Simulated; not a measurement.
# Yb2In2V2, ωPBEh: a self-consistent calculation at fixed positions

Program: an electronic-structure code (development build), plane waves with its own PAW datasets. The cell is a known structure type with other elements put in, at an estimated volume. It was generated, and needn't be a real material.

## Input

Lengths are in Å, energies in eV and positions fractional. Keys for the starting density, mixing and convergence are left out.

```yaml
crystal:
  lattice:
    - [4.285858, 0.0, 0.0]
    - [-2.142929, 3.711666, 0.0]
    - [0.0, 0.0, 7.696638]
  atoms:
    - { symbol: Yb, position: [0.0, 0.0, 0.25], spin: 1.0 }
    - { symbol: Yb, position: [0.0, 0.0, 0.75], spin: 1.0 }
    - { symbol: In, position: [0.3333, 0.6667, 0.044], spin: 0.0 }
    - { symbol: In, position: [0.6666, 0.3333, 0.544], spin: 0.0 }
    - { symbol: V, position: [0.3333, 0.6667, 0.48], spin: 2.0 }
    - { symbol: V, position: [0.6666, 0.3333, 0.98], spin: 2.0 }
kpoints:
  mp_grid: { grid: [3, 3, 1], shift: [0, 0, 0] }
magnetization:
  spin_polarized: true
scf:
  occupations: { method: gaussian, width: 0.0301 }
hamiltonian:
  pseudopotentials: { kind: paw }
  xc: wpbeh
basis:
  ecutwfc: 420
```

## Result

The hybrid ran on the mesh above. Its free energy and density were then corrected to a 5×5×3 mesh, by adding the change that a PBE run showed between the two meshes.

- Free energy: -44588.5272 eV per cell, -7431.4212 eV per atom (its zero depends on the PAW datasets)
- Valence electrons: 100
- k-points at the start of the run: 4
- Spin: collinear
- Total spin moment of the cell: about 6.5 μB

Electrons near each atom are the smooth valence density's integral over a sphere (radii in Å: Yb 1.40, In 1.40, V 1.40). The spheres may overlap, only waves up to 11 Å⁻¹ are summed, and the values aren't ionic charges. The spin moments are the program's own, from other spheres that don't overlap.

| Atom | Electrons | Spin moment, μB |
|---|---|---|
| Yb 1 | 22.24 | 0.02 |
| Yb 2 | 22.24 | 0.02 |
| In 3 | 11.96 | -0.04 |
| In 4 | 11.96 | -0.04 |
| V 5 | 12.24 | 2.45 |
| V 6 | 12.24 | 2.45 |

Long-wave Fourier components of the smooth valence density, as its integral over the cell times exp(-iG·r), in electrons:

| h k l | d, Å | Re | Im |
|---|---|---|---|
| 0 0 2 | 3.848 | -2.82 | -4.76 |
| 0 1 0 | 3.712 | 18.4 | 0.00 |
| 1 0 0 | 3.712 | 18.4 | -0.01 |
| 1 -1 0 | 3.712 | 18.4 | -0.01 |
| 0 1 1 | 3.343 | 5.90 | -1.57 |
| 0 1 -1 | 3.343 | -5.90 | -1.57 |
| 1 0 1 | 3.343 | -5.90 | 1.56 |
| 1 0 -1 | 3.343 | 5.90 | 1.57 |
| 1 -1 1 | 3.343 | 5.90 | -1.56 |
| 1 -1 -1 | 3.343 | -5.90 | -1.57 |
| 0 1 2 | 2.671 | -43.8 | 1.60 |
| 0 1 -2 | 2.671 | -43.8 | -1.60 |
| 1 0 2 | 2.671 | -43.8 | 1.60 |
| 1 0 -2 | 2.671 | -43.8 | -1.60 |

This state isn't known to be the ground state.
